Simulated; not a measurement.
# K4Ag2S8Nb2, r2SCAN: a self-consistent calculation at fixed positions

Program: an electronic-structure code (development build), plane waves with its own PAW datasets. The cell is strained, with displaced atoms. It was generated, and needn't be a real material.

## Input

Lengths are in Å, energies in eV and positions fractional. Keys for the starting density, mixing and convergence are left out.

```yaml
crystal:
  lattice:
    - [-5.762301, -0.018198, -0.018075]
    - [2.915761, -0.042664, 11.071089]
    - [2.901465, 6.529207, -0.021138]
  atoms:
    - { symbol: K, position: [0.570313, 0.137797, 0.729334] }
    - { symbol: K, position: [0.20508, 0.402903, 0.765012] }
    - { symbol: K, position: [0.418294, 0.883496, 0.216912] }
    - { symbol: K, position: [0.768949, 0.61838, 0.248837] }
    - { symbol: Ag, position: [0.886632, 0.751107, 0.754464] }
    - { symbol: Ag, position: [0.08397, 0.259912, 0.22227] }
    - { symbol: S, position: [0.218565, 0.111193, 0.024219] }
    - { symbol: S, position: [0.948064, 0.146344, 0.48331] }
    - { symbol: S, position: [0.550614, 0.3653, 0.45294] }
    - { symbol: S, position: [0.820169, 0.363889, 0.058635] }
    - { symbol: S, position: [0.727732, 0.874929, 0.000168] }
    - { symbol: S, position: [0.073199, 0.843813, 0.503047] }
    - { symbol: S, position: [0.40714, 0.623314, 0.502013] }
    - { symbol: S, position: [0.204614, 0.621345, 0.981575] }
    - { symbol: Nb, position: [0.368888, 0.759209, 0.822805] }
    - { symbol: Nb, position: [0.626096, 0.256494, 0.276681] }
kpoints:
  mp_grid: { grid: [4, 2, 3], shift: [0.5, 0.5, 0.5] }
magnetization:
  spin_polarized: false
scf:
  occupations: { method: fermi_dirac, width: 0.0824 }
  lower_state_search: "off"
hamiltonian:
  pseudopotentials: { kind: paw }
  xc: r2scan
basis:
  ecutwfc: 500
```

## Result

- Free energy: -37764.2183 eV per cell, -2360.2636 eV per atom (its zero depends on the PAW datasets)
- Energy extrapolated to zero smearing: -37764.2172 eV per cell
- Valence electrons: 148
- k-points at the start of the run: 12
- Spin: not polarised

Electrons near each atom are the smooth valence density's integral over a sphere (radii in Å: K 1.40, Ag 1.40, S 1.32, Nb 1.40). The spheres may overlap, only waves up to 11 Å⁻¹ are summed, and the values aren't ionic charges.

| Atom | Electrons |
|---|---|
| K 1 | 7.83 |
| K 2 | 7.83 |
| K 3 | 7.88 |
| K 4 | 7.86 |
| Ag 5 | 18.10 |
| Ag 6 | 18.49 |
| S 7 | 5.22 |
| S 8 | 5.35 |
| S 9 | 5.63 |
| S 10 | 5.70 |
| S 11 | 5.58 |
| S 12 | 5.28 |
| S 13 | 5.13 |
| S 14 | 5.60 |
| Nb 15 | 11.80 |
| Nb 16 | 11.63 |

Long-wave Fourier components of the smooth valence density, as its integral over the cell times exp(-iG·r), in electrons:

| h k l | d, Å | Re | Im |
|---|---|---|---|
| 0 1 0 | 11.062 | -2.85 | 0.05 |
| 0 0 1 | 6.520 | 7.49 | -4.57 |
| 0 1 -1 | 5.640 | 38.7 | 3.52 |
| 0 1 1 | 5.594 | -35.2 | 6.87 |
| 0 2 0 | 5.531 | -54.2 | 3.56 |
| 1 -1 -1 | 5.141 | -11.4 | 7.26 |
| 1 0 -1 | 5.136 | -0.71 | -6.16 |
| 1 -1 0 | 5.127 | -0.59 | 2.89 |
| 1 0 0 | 5.105 | 6.69 | 0.06 |
| 1 -2 0 | 4.301 | -16.2 | -5.92 |
| 1 -2 -1 | 4.299 | -6.42 | 3.70 |
| 1 1 -1 | 4.290 | 17.7 | -5.99 |
| 1 1 0 | 4.262 | -6.19 | -1.92 |
| 0 2 -1 | 4.237 | -5.34 | 2.77 |

This state isn't known to be the ground state.
